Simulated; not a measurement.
# Ge2Ba2Tl2, a composed functional: a self-consistent calculation at fixed positions

Program: an electronic-structure code (development build), plane waves with its own PAW datasets. The cell is a known structure type with other elements put in, at an estimated volume. It was generated, and needn't be a real material.

## Input

Lengths are in Å, energies in eV and positions fractional. Keys for the starting density, mixing and convergence are left out.

```yaml
crystal:
  lattice:
    - [2.425012, 4.20024, 0.0]
    - [-2.425012, 4.20024, 0.0]
    - [0.0, 0.0, 10.159348]
  atoms:
    - { symbol: Ge, position: [0.3333, 0.3334, 0.25] }
    - { symbol: Ge, position: [0.6666, 0.6667, 0.75] }
    - { symbol: Ba, position: [0.0, 0.0, 0.0] }
    - { symbol: Ba, position: [0.0, 0.0, 0.5] }
    - { symbol: Tl, position: [0.3333, 0.3334, 0.75] }
    - { symbol: Tl, position: [0.6666, 0.6667, 0.25] }
kpoints:
  mp_grid: { grid: [3, 3, 1], shift: [0, 0, 0] }
magnetization:
  spin_polarized: false
scf:
  occupations: { method: fermi_dirac }
hamiltonian:
  pseudopotentials: { kind: paw }
  xc:
    exchange: pbe
    correlation: pbe
    exx: { coeff: 0.102, omega: 0.137 }
basis:
  ecutwfc: 420
```

## Result

The hybrid ran on the mesh above. Its free energy and density were then corrected to a 4×4×2 mesh, by adding the change that a PBE run showed between the two meshes.

- Free energy: -43386.9863 eV per cell, -7231.1644 eV per atom (its zero depends on the PAW datasets)
- Valence electrons: 74
- k-points at the start of the run: 4
- Spin: not polarised

Electrons near each atom are the smooth valence density's integral over a sphere (radii in Å: Ge 1.40, Ba 1.40, Tl 1.40). The spheres may overlap, only waves up to 11 Å⁻¹ are summed, and the values aren't ionic charges.

| Atom | Electrons |
|---|---|
| Ge 1 | 12.77 |
| Ge 2 | 12.77 |
| Ba 3 | 7.35 |
| Ba 4 | 7.35 |
| Tl 5 | 11.31 |
| Tl 6 | 11.31 |

Long-wave Fourier components of the smooth valence density, as its integral over the cell times exp(-iG·r), in electrons:

| h k l | d, Å | Re | Im |
|---|---|---|---|
| 0 0 2 | 5.080 | -31.6 | 0.00 |
| 0 1 0 | 4.200 | -9.77 | 0.01 |
| 1 0 0 | 4.200 | -9.77 | -0.01 |
| 1 1 0 | 4.200 | -9.77 | 0.00 |
| 0 1 1 | 3.882 | -4.01 | 0.00 |
| 0 1 -1 | 3.882 | 4.01 | 0.00 |
| 1 0 1 | 3.882 | -4.01 | 0.00 |
| 1 0 -1 | 3.882 | 4.01 | 0.00 |
| 1 1 1 | 3.882 | 4.01 | 0.00 |
| 1 1 -1 | 3.882 | -4.01 | 0.00 |
| 0 1 2 | 3.237 | 25.2 | -0.01 |
| 0 1 -2 | 3.237 | 25.2 | -0.01 |
| 1 0 2 | 3.237 | 25.2 | 0.01 |
| 1 0 -2 | 3.237 | 25.2 | 0.01 |

This state isn't known to be the ground state.
